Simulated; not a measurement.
# LaGa2, r2SCAN: a self-consistent calculation at fixed positions

Program: an electronic-structure code (development build), plane waves with its own PAW datasets. The cell is a known structure type with other elements put in, at an estimated volume. It was generated, and needn't be a real material.

## Input

Lengths are in Å, energies in eV and positions fractional. Keys for the starting density, mixing and convergence are left out.

```yaml
crystal:
  lattice:
    - [4.316362, 0.0, 0.0]
    - [-2.158181, 3.738081, 0.0]
    - [0.0, 0.0, 4.263363]
  atoms:
    - { symbol: La, position: [0.0, 0.0, 0.0] }
    - { symbol: Ga, position: [0.3333, 0.6667, 0.5] }
    - { symbol: Ga, position: [0.6666, 0.3333, 0.5] }
kpoints:
  mp_grid: { grid: [5, 5, 4], shift: [0.0, 0.0, 0.5] }
magnetization:
  spin_polarized: false
scf:
  occupations: { method: fermi_dirac, width: 0.0878 }
  lower_state_search: "off"
hamiltonian:
  pseudopotentials: { kind: paw }
  xc: r2scan
basis:
  ecutwfc: 500
```

## Result

- Free energy: -13847.6408 eV per cell, -4615.8803 eV per atom (its zero depends on the PAW datasets)
- Energy extrapolated to zero smearing: -13847.6278 eV per cell
- Valence electrons: 37
- k-points at the start of the run: 18
- Spin: not polarised

Electrons near each atom are the smooth valence density's integral over a sphere (radii in Å: La 1.40, Ga 1.40). The spheres may overlap, only waves up to 11 Å⁻¹ are summed, and the values aren't ionic charges.

| Atom | Electrons |
|---|---|
| La 1 | 8.21 |
| Ga 2 | 12.27 |
| Ga 3 | 12.27 |

Long-wave Fourier components of the smooth valence density, as its integral over the cell times exp(-iG·r), in electrons:

| h k l | d, Å | Re | Im |
|---|---|---|---|
| 0 0 1 | 4.263 | -15.0 | 0.00 |
| 0 1 0 | 3.738 | -4.76 | 0.00 |
| 1 0 0 | 3.738 | -4.77 | 0.00 |
| 1 -1 0 | 3.738 | -4.77 | 0.00 |
| 0 1 1 | 2.811 | 12.3 | 0.00 |
| 0 1 -1 | 2.811 | 12.3 | 0.00 |
| 1 0 1 | 2.811 | 12.3 | 0.00 |
| 1 0 -1 | 2.811 | 12.3 | 0.00 |
| 1 -1 1 | 2.811 | 12.3 | 0.00 |
| 1 -1 -1 | 2.811 | 12.3 | 0.00 |
| 1 1 0 | 2.158 | 16.4 | 0.00 |
| 1 -2 0 | 2.158 | 16.4 | 0.00 |
| 2 -1 0 | 2.158 | 16.4 | 0.01 |
| 0 0 2 | 2.132 | 16.2 | 0.00 |

This state isn't known to be the ground state.
